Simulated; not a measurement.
# Ru4B4Pd4, PBE: a self-consistent calculation at fixed positions

Program: an electronic-structure code (development build), plane waves with its own PAW datasets. The cell is a known structure type with other elements put in, then strained and with its atoms displaced. It was generated, and needn't be a real material.

## Input

Lengths are in Å, energies in eV and positions fractional. Keys for the starting density, mixing and convergence are left out.

```yaml
crystal:
  lattice:
    - [0.012648, 4.49933, 3.337201]
    - [-0.008101, -4.50036, 3.338588]
    - [5.160704, 0.012357, -3.3344]
  atoms:
    - { symbol: Ru, position: [0.643407, 0.611948, 0.270207] }
    - { symbol: Ru, position: [0.345297, 0.384649, 0.74836] }
    - { symbol: Ru, position: [0.130421, 0.600815, 0.247228] }
    - { symbol: Ru, position: [0.395753, 0.924799, 0.803709] }
    - { symbol: B, position: [0.686801, 0.30986, 0.962125] }
    - { symbol: B, position: [0.358339, 0.744044, 0.03723] }
    - { symbol: B, position: [0.447841, 0.536001, 0.517682] }
    - { symbol: B, position: [0.090185, 0.980029, 0.496608] }
    - { symbol: Pd, position: [0.896133, 0.542187, 0.764439] }
    - { symbol: Pd, position: [0.811133, 0.143746, 0.292465] }
    - { symbol: Pd, position: [0.918169, 0.099161, 0.812399] }
    - { symbol: Pd, position: [0.276789, 0.130015, 0.20805] }
kpoints:
  mp_grid: { grid: [4, 4, 4], shift: [0.0, 0.0, 0.0] }
magnetization:
  spin_polarized: false
scf:
  occupations: { method: fermi_dirac }
  lower_state_search: "off"
hamiltonian:
  pseudopotentials: { kind: paw }
  xc: pbe
basis:
  ecutwfc: 420
```

## Result

- Free energy: -52029.8924 eV per cell, -4335.8244 eV per atom (its zero depends on the PAW datasets)
- Energy extrapolated to zero smearing: -52029.7139 eV per cell
- Valence electrons: 148
- k-points at the start of the run: 36
- Spin: not polarised

Electrons near each atom are the smooth valence density's integral over a sphere (radii in Å: Ru 1.40, B 1.15, Pd 1.40). The spheres may overlap, only waves up to 11 Å⁻¹ are summed, and the values aren't ionic charges.

| Atom | Electrons |
|---|---|
| Ru 1 | 15.24 |
| Ru 2 | 15.62 |
| Ru 3 | 15.28 |
| Ru 4 | 15.49 |
| B 5 | 3.24 |
| B 6 | 3.12 |
| B 7 | 3.04 |
| B 8 | 2.97 |
| Pd 9 | 17.36 |
| Pd 10 | 17.34 |
| Pd 11 | 17.43 |
| Pd 12 | 17.49 |

Long-wave Fourier components of the smooth valence density, as its integral over the cell times exp(-iG·r), in electrons:

| h k l | d, Å | Re | Im |
|---|---|---|---|
| 0 0 1 | 5.163 | 9.93 | -0.56 |
| 1 0 0 | 4.765 | 8.81 | -3.80 |
| 0 1 -1 | 4.762 | 5.43 | -1.12 |
| 0 1 0 | 4.756 | -2.03 | -13.3 |
| 1 0 -1 | 4.750 | -1.32 | -8.54 |
| 1 -1 0 | 4.500 | -1.08 | 3.05 |
| 1 -1 1 | 3.400 | -5.15 | -5.72 |
| 1 -1 -1 | 3.385 | -4.72 | 1.11 |
| 1 1 -1 | 3.338 | -4.82 | -0.46 |
| 1 0 1 | 2.901 | 0.71 | -1.59 |
| 0 1 -2 | 2.899 | 4.47 | 0.42 |
| 0 1 1 | 2.894 | 6.63 | -2.99 |
| 1 0 -2 | 2.891 | 6.98 | -5.02 |
| 1 1 0 | 2.805 | 0.20 | -8.59 |

This state isn't known to be the ground state.
